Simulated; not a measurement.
# Ga8P7Sb, r2SCAN: a self-consistent calculation at fixed positions

Program: an electronic-structure code (development build), plane waves with its own PAW datasets. The cell is a crystal's, with a point defect. It was generated, and needn't be a real material.

## Input

Lengths are in Å, energies in eV and positions fractional. Keys for the starting density, mixing and convergence are left out.

```yaml
crystal:
  lattice:
    - [1.811514, 3.146901, -0.026506]
    - [-1.820463, 3.152068, -0.021291]
    - [-0.031136, -2.280193, 23.368557]
  atoms:
    - { symbol: Ga, position: [0.114923, 0.120121, 0.375506] }
    - { symbol: P, position: [0.028312, 0.026391, 0.092358] }
    - { symbol: P, position: [0.270231, 0.308735, 0.844224] }
    - { symbol: Ga, position: [0.010688, 0.001196, 0.000142] }
    - { symbol: P, position: [0.640159, 0.658354, 0.96698] }
    - { symbol: Ga, position: [0.254613, 0.22891, 0.749233] }
    - { symbol: Ga, position: [0.518742, 0.487596, 0.500434] }
    - { symbol: Ga, position: [0.621596, 0.637544, 0.877229] }
    - { symbol: Ga, position: [0.709756, 0.714124, 0.121079] }
    - { symbol: P, position: [0.530807, 0.523646, 0.593607] }
    - { symbol: P, position: [0.737208, 0.7347, 0.221599] }
    - { symbol: Ga, position: [0.871888, 0.884157, 0.624326] }
    - { symbol: P, position: [0.452792, 0.459814, 0.342331] }
    - { symbol: P, position: [0.909305, 0.888183, 0.716344] }
    - { symbol: Ga, position: [0.413175, 0.422687, 0.251481] }
    - { symbol: Sb, position: [0.161443, 0.149053, 0.468348] }
kpoints:
  mp_grid: { grid: [6, 6, 1], shift: [0.0, 0.5, 0.0] }
magnetization:
  spin_polarized: true
scf:
  occupations: { method: fermi_dirac }
hamiltonian:
  pseudopotentials: { kind: paw }
  xc: r2scan
total_charge: 1
basis:
  ecutwfc: 500
```

## Result

- Free energy: -42144.8188 eV per cell, -2634.0512 eV per atom (its zero depends on the PAW datasets)
- Energy extrapolated to zero smearing: -42144.7823 eV per cell
- Valence electrons: 153
- k-points at the start of the run: 18
- Spin: collinear, with every site's spin moment under 0.01 μB

Electrons near each atom are the smooth valence density's integral over a sphere (radii in Å: Ga 1.40, P 1.39, Sb 1.40). The spheres may overlap, only waves up to 11 Å⁻¹ are summed, and the values aren't ionic charges.

| Atom | Electrons |
|---|---|
| Ga 1 | 12.98 |
| P 2 | 5.17 |
| P 3 | 5.02 |
| Ga 4 | 12.75 |
| P 5 | 5.13 |
| Ga 6 | 12.69 |
| Ga 7 | 13.29 |
| Ga 8 | 12.82 |
| Ga 9 | 12.66 |
| P 10 | 5.13 |
| P 11 | 5.00 |
| Ga 12 | 12.82 |
| P 13 | 5.12 |
| P 14 | 5.09 |
| Ga 15 | 12.86 |
| Sb 16 | 14.11 |

Long-wave Fourier components of the smooth valence density, as its integral over the cell times exp(-iG·r), in electrons:

| h k l | d, Å | Re | Im |
|---|---|---|---|
| 0 0 1 | 23.351 | -9.71 | -1.84 |
| 0 0 2 | 11.675 | 10.0 | 3.94 |
| 0 0 3 | 7.784 | -5.96 | -4.92 |
| 0 0 4 | 5.838 | 6.36 | 5.39 |
| 0 0 5 | 4.670 | -7.10 | -7.89 |
| 0 0 6 | 3.892 | -0.13 | 7.39 |
| 0 0 7 | 3.336 | -2.03 | -6.52 |
| 1 1 -1 | 3.148 | -2.84 | 4.75 |
| 0 1 0 | 3.146 | 1.65 | -3.32 |
| 0 1 -1 | 3.139 | 3.32 | 14.4 |
| 1 0 0 | 3.138 | -0.86 | -3.44 |
| 1 0 -1 | 3.133 | 3.48 | 13.1 |
| 1 1 0 | 3.132 | 4.91 | -15.9 |
| 1 1 -2 | 3.108 | -3.39 | -24.5 |

This state isn't known to be the ground state.
